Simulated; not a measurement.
# B4Pd4Ir4, PBE: a self-consistent calculation at fixed positions

Program: an electronic-structure code (development build), plane waves with its own PAW datasets. The cell is disordered. It was generated, and needn't be a real material.

## Input

Lengths are in Å, energies in eV and positions fractional. Keys for the starting density, mixing and convergence are left out.

```yaml
crystal:
  lattice:
    - [5.61922, 0.313214, 1.28931]
    - [0.43271, 5.163727, 0.800604]
    - [0.380239, -0.326016, 5.802598]
  atoms:
    - { symbol: B, position: [0.581511, 0.944446, 0.594242] }
    - { symbol: B, position: [0.00396, 0.413401, 0.837135] }
    - { symbol: B, position: [0.442707, 0.887569, 0.250299] }
    - { symbol: B, position: [0.978139, 0.203036, 0.332854] }
    - { symbol: Pd, position: [0.228351, 0.519149, 0.193748] }
    - { symbol: Pd, position: [0.40226, 0.409229, 0.604738] }
    - { symbol: Pd, position: [0.827749, 0.561537, 0.544267] }
    - { symbol: Pd, position: [0.862962, 0.886222, 0.174347] }
    - { symbol: Ir, position: [0.706498, 0.168804, 0.838806] }
    - { symbol: Ir, position: [0.69189, 0.460488, 0.176687] }
    - { symbol: Ir, position: [0.090371, 0.825606, 0.708165] }
    - { symbol: Ir, position: [0.252484, 0.094429, 0.976408] }
kpoints:
  mp_grid: { grid: [4, 4, 3], shift: [0.5, 0.5, 0.5] }
magnetization:
  spin_polarized: false
scf:
  occupations: { method: fermi_dirac }
  lower_state_search: "off"
hamiltonian:
  pseudopotentials: { kind: paw }
  xc: pbe
basis:
  ecutwfc: 420
```

## Result

- Free energy: -76249.3244 eV per cell, -6354.1104 eV per atom (its zero depends on the PAW datasets)
- Energy extrapolated to zero smearing: -76249.1621 eV per cell
- Valence electrons: 152
- k-points at the start of the run: 24
- Spin: not polarised

Electrons near each atom are the smooth valence density's integral over a sphere (radii in Å: B 1.15, Pd 1.40, Ir 1.40). The spheres may overlap, only waves up to 11 Å⁻¹ are summed, and the values aren't ionic charges.

| Atom | Electrons |
|---|---|
| B 1 | 2.41 |
| B 2 | 2.82 |
| B 3 | 2.35 |
| B 4 | 2.60 |
| Pd 5 | 17.37 |
| Pd 6 | 17.51 |
| Pd 7 | 17.72 |
| Pd 8 | 17.66 |
| Ir 9 | 16.15 |
| Ir 10 | 16.10 |
| Ir 11 | 15.89 |
| Ir 12 | 16.15 |

Long-wave Fourier components of the smooth valence density, as its integral over the cell times exp(-iG·r), in electrons:

| h k l | d, Å | Re | Im |
|---|---|---|---|
| 0 0 1 | 5.577 | 7.74 | -0.49 |
| 1 0 0 | 5.479 | 10.1 | 6.85 |
| 0 1 0 | 5.160 | -17.0 | -2.69 |
| 1 0 1 | 4.577 | 8.34 | -8.67 |
| 1 1 0 | 4.063 | 10.3 | 22.7 |
| 0 1 1 | 3.902 | 34.9 | 2.27 |
| 1 1 1 | 3.754 | 1.03 | 6.61 |
| 0 1 -1 | 3.682 | 15.3 | -23.4 |
| 1 -1 0 | 3.510 | 13.0 | -23.1 |
| 1 0 -1 | 3.467 | -2.95 | -1.90 |
| 1 -1 1 | 3.168 | 13.0 | -5.26 |
| 1 1 -1 | 2.955 | 5.30 | -8.37 |
| 1 0 2 | 2.812 | -9.21 | -4.57 |
| 1 -1 -1 | 2.806 | -17.0 | 15.0 |

This state isn't known to be the ground state.
